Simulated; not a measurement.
# Zn2Cr4Mo8, r2SCAN +U: a self-consistent calculation at fixed positions

Program: an electronic-structure code (development build), plane waves with its own PAW datasets. The cell is a known structure type with other elements put in, at an estimated volume. It was generated, and needn't be a real material.

## Input

Lengths are in Å, energies in eV and positions fractional. Keys for the starting density, mixing and convergence are left out.

```yaml
crystal:
  lattice:
    - [0.0, 4.70100666, 4.70100666]
    - [4.70100666, 0.0, 4.70100666]
    - [4.70100666, 4.70100666, 0.0]
  atoms:
    - { symbol: Zn, position: [0.125, 0.125, 0.125] }
    - { symbol: Zn, position: [0.875, 0.875, 0.875] }
    - { symbol: Cr, position: [0.5, 0.5, 0.5] }
    - { symbol: Cr, position: [0.0, 0.5, 0.5] }
    - { symbol: Cr, position: [0.5, 0.5, 0.0] }
    - { symbol: Cr, position: [0.5, 0.0, 0.5] }
    - { symbol: Mo, position: [0.2662, 0.2662, 0.2662] }
    - { symbol: Mo, position: [0.2986, 0.7338, 0.7338] }
    - { symbol: Mo, position: [0.2662, 0.2662, 0.7014] }
    - { symbol: Mo, position: [0.7338, 0.2986, 0.7338] }
    - { symbol: Mo, position: [0.7014, 0.2662, 0.2662] }
    - { symbol: Mo, position: [0.7338, 0.7338, 0.7338] }
    - { symbol: Mo, position: [0.2662, 0.7014, 0.2662] }
    - { symbol: Mo, position: [0.7338, 0.7338, 0.2986] }
kpoints:
  mp_grid: { grid: [4, 4, 4], shift: [0.0, 0.0, 0.0] }
magnetization:
  spin_polarized: false
scf:
  occupations: { method: fermi_dirac }
  lower_state_search: "off"
hamiltonian:
  pseudopotentials: { kind: paw }
  xc: r2scan
  hubbard:
    projectors: all-electron-ortho-atomic
    sites: [{ species: Cr, l: d, u: 2.55, j: 0.59 }]
basis:
  ecutwfc: 500
```

## Result

- Free energy: -59887.4227 eV per cell, -4277.6731 eV per atom (its zero depends on the PAW datasets)
- Energy extrapolated to zero smearing: -59887.1975 eV per cell
- Valence electrons: 192
- k-points at the start of the run: 8
- Spin: not polarised

Electrons near each atom are the smooth valence density's integral over a sphere (radii in Å: Zn 1.40, Cr 1.40, Mo 1.40). The spheres may overlap, only waves up to 11 Å⁻¹ are summed, and the values aren't ionic charges.

| Atom | Electrons |
|---|---|
| Zn 1 | 12.15 |
| Zn 2 | 12.15 |
| Cr 3 | 15.60 |
| Cr 4 | 15.60 |
| Cr 5 | 15.60 |
| Cr 6 | 15.60 |
| Mo 7 | 13.33 |
| Mo 8 | 13.33 |
| Mo 9 | 13.33 |
| Mo 10 | 13.33 |
| Mo 11 | 13.33 |
| Mo 12 | 13.33 |
| Mo 13 | 13.33 |
| Mo 14 | 13.33 |

Eigenvalues of the Hubbard occupation matrices (for one spin):

- Cr 3 3d: 0.45 0.45 0.45 0.66 0.66
- Cr 4 3d: 0.45 0.45 0.45 0.66 0.66
- Cr 5 3d: 0.45 0.45 0.45 0.66 0.66
- Cr 6 3d: 0.45 0.45 0.45 0.66 0.66

Long-wave Fourier components of the smooth valence density, as its integral over the cell times exp(-iG·r), in electrons:

| h k l | d, Å | Re | Im |
|---|---|---|---|
| 0 0 1 | 5.428 | -23.6 | 0.00 |
| 0 1 0 | 5.428 | -23.6 | 0.00 |
| 1 0 0 | 5.428 | -23.6 | 0.00 |
| 1 1 1 | 5.428 | 23.6 | 0.00 |
| 1 2 1 | 3.324 | -20.6 | 0.00 |
| 2 1 1 | 3.324 | -20.6 | 0.00 |
| 0 1 -1 | 3.324 | 20.6 | 0.00 |
| 1 0 -1 | 3.324 | 20.6 | 0.00 |
| 1 1 2 | 3.324 | -20.6 | 0.00 |
| 1 -1 0 | 3.324 | 20.6 | 0.00 |
| 0 1 2 | 2.835 | -26.6 | 0.00 |
| 0 2 1 | 2.835 | -26.6 | 0.00 |
| 1 0 2 | 2.835 | -26.6 | 0.00 |
| 1 2 2 | 2.835 | -26.6 | 0.00 |

This state isn't known to be the ground state.
